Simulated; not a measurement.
# Cu2Ga2Se4, r2SCAN: a self-consistent calculation at fixed positions

Program: an electronic-structure code (development build), plane waves with its own PAW datasets. The cell is strained, with displaced atoms. It was generated, and needn't be a real material.

## Input

Lengths are in Å, energies in eV and positions fractional. Keys for the starting density, mixing and convergence are left out.

```yaml
crystal:
  lattice:
    - [-0.022988, 5.415972, -0.027447]
    - [5.531699, -0.022988, -0.001415]
    - [2.755744, 2.723421, -5.448553]
  atoms:
    - { symbol: Cu, position: [0.998602, 0.062379, 0.939561] }
    - { symbol: Cu, position: [0.751329, 0.233378, 0.51258] }
    - { symbol: Ga, position: [0.541105, 0.469038, 0.995811] }
    - { symbol: Ga, position: [0.303254, 0.767312, 0.464757] }
    - { symbol: Se, position: [0.368636, 0.30893, 0.751515] }
    - { symbol: Se, position: [0.66144, 0.127735, 0.256501] }
    - { symbol: Se, position: [0.876971, 0.861954, 0.760194] }
    - { symbol: Se, position: [0.076944, 0.603806, 0.29869] }
kpoints:
  mp_grid: { grid: [4, 4, 4], shift: [0.5, 0.5, 0.0] }
magnetization:
  spin_polarized: false
scf:
  occupations: { method: fermi_dirac }
  lower_state_search: "off"
hamiltonian:
  pseudopotentials: { kind: paw }
  xc: r2scan
basis:
  ecutwfc: 500
```

## Result

- Free energy: -42757.5830 eV per cell, -5344.6979 eV per atom (its zero depends on the PAW datasets)
- Energy extrapolated to zero smearing: -42757.5827 eV per cell
- Valence electrons: 128
- k-points at the start of the run: 32
- Spin: not polarised

Electrons near each atom are the smooth valence density's integral over a sphere (radii in Å: Cu 1.40, Ga 1.40, Se 1.40). The spheres may overlap, only waves up to 11 Å⁻¹ are summed, and the values aren't ionic charges.

| Atom | Electrons |
|---|---|
| Cu 1 | 19.32 |
| Cu 2 | 19.20 |
| Ga 3 | 12.08 |
| Ga 4 | 12.17 |
| Se 5 | 15.65 |
| Se 6 | 15.44 |
| Se 7 | 15.38 |
| Se 8 | 15.19 |

Long-wave Fourier components of the smooth valence density, as its integral over the cell times exp(-iG·r), in electrons:

| h k l | d, Å | Re | Im |
|---|---|---|---|
| 0 0 1 | 5.434 | -4.68 | 6.27 |
| 0 1 1 | 4.931 | 11.0 | 6.72 |
| 0 1 0 | 4.929 | 10.4 | -18.4 |
| 1 0 1 | 4.867 | 7.97 | 0.99 |
| 1 0 0 | 4.828 | 8.36 | 14.2 |
| 1 -1 0 | 3.886 | -2.41 | 0.67 |
| 1 1 1 | 3.854 | 0.87 | -5.88 |
| 1 -1 1 | 3.171 | 53.4 | 47.5 |
| 1 1 2 | 3.155 | 45.8 | -38.7 |
| 1 -1 -1 | 3.151 | 45.3 | -51.3 |
| 1 1 0 | 3.132 | 38.4 | 33.7 |
| 0 1 2 | 3.031 | -6.47 | -2.27 |
| 0 1 -1 | 3.030 | -1.61 | -10.9 |
| 1 0 2 | 3.025 | 3.94 | 18.8 |

This state isn't known to be the ground state.
